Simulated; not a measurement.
# Fe2C2O6, PBE +U: a self-consistent calculation at fixed positions

Program: an electronic-structure code (development build), plane waves with its own PAW datasets. The cell matches entry 9015828 of the Crystallography Open Database, at 0.981 times its volume per atom.

## Input

Lengths are in Å, energies in eV and positions fractional. Keys for the starting density, mixing and convergence are left out.

```yaml
crystal:
  lattice:
    - [2.24470308, 1.2959757, 4.45728077]
    - [-2.24470308, 1.2959757, 4.45728077]
    - [0.0, -2.59196133, 4.45728077]
  atoms:
    - { symbol: Fe, position: [0.0, 0.0, 0.0] }
    - { symbol: Fe, position: [0.5, 0.5, 0.5] }
    - { symbol: C, position: [0.25, 0.25, 0.25] }
    - { symbol: C, position: [0.75, 0.75, 0.75] }
    - { symbol: O, position: [0.528, 0.972, 0.25] }
    - { symbol: O, position: [0.25, 0.528, 0.972] }
    - { symbol: O, position: [0.972, 0.25, 0.528] }
    - { symbol: O, position: [0.472, 0.028, 0.75] }
    - { symbol: O, position: [0.75, 0.472, 0.028] }
    - { symbol: O, position: [0.028, 0.75, 0.472] }
kpoints:
  mp_grid: { grid: [5, 5, 5], shift: [0.5, 0.5, 0.5] }
magnetization:
  spin_polarized: true
scf:
  occupations: { method: methfessel_paxton, width: 0.0139 }
hamiltonian:
  pseudopotentials: { kind: paw }
  xc: pbe
  hubbard:
    projectors: all-electron-ortho-atomic
    sites: [{ species: Fe, l: d, u: 2.67, j: 0.58 }]
basis:
  ecutwfc: 420
```

## Result

- Free energy: -12861.0629 eV per cell, -1286.1063 eV per atom (its zero depends on the PAW datasets)
- Energy extrapolated to zero smearing: -12861.0629 eV per cell
- Valence electrons: 76
- k-points at the start of the run: 63 (the crystal's symmetry wasn't imposed)
- Spin: collinear
- Total spin moment of the cell: about 0.0 μB

Electrons near each atom are the smooth valence density's integral over a sphere (radii in Å: Fe 1.40, C 1.06, O 0.95). The spheres may overlap, only waves up to 11 Å⁻¹ are summed, and the values aren't ionic charges. The spin moments are the program's own, from other spheres that don't overlap.

| Atom | Electrons | Spin moment, μB |
|---|---|---|
| Fe 1 | 16.37 | 0.04 |
| Fe 2 | 16.37 | -0.04 |
| C 3 | 6.47 | 0.00 |
| C 4 | 6.47 | 0.00 |
| O 5 | 6.11 | 0.00 |
| O 6 | 6.11 | 0.00 |
| O 7 | 6.11 | 0.00 |
| O 8 | 6.11 | 0.00 |
| O 9 | 6.11 | 0.00 |
| O 10 | 6.11 | 0.00 |

Long-wave Fourier components of the smooth valence density, as its integral over the cell times exp(-iG·r), in electrons:

| h k l | d, Å | Re | Im |
|---|---|---|---|
| 0 1 1 | 3.361 | 13.4 | 0.00 |
| 1 0 1 | 3.361 | 13.4 | 0.00 |
| 1 1 0 | 3.361 | 13.4 | 0.00 |
| 1 1 2 | 2.535 | 28.9 | 0.00 |
| 1 2 1 | 2.535 | 28.9 | 0.00 |
| 2 1 1 | 2.535 | 28.9 | 0.00 |
| 1 -1 0 | 2.245 | 12.5 | 0.00 |
| 0 1 -1 | 2.245 | 12.5 | 0.00 |
| 1 0 -1 | 2.245 | 12.5 | 0.00 |
| 2 2 2 | 2.229 | -5.03 | 0.00 |
| 0 2 1 | 2.005 | 14.2 | 0.00 |
| 2 0 1 | 2.005 | -14.2 | 0.00 |
| 0 1 2 | 2.005 | -14.2 | 0.00 |
| 1 0 2 | 2.005 | 14.2 | 0.00 |

A later search on this cell and these settings reached a state 1.5 meV per atom lower, so the state above isn't the ground state.
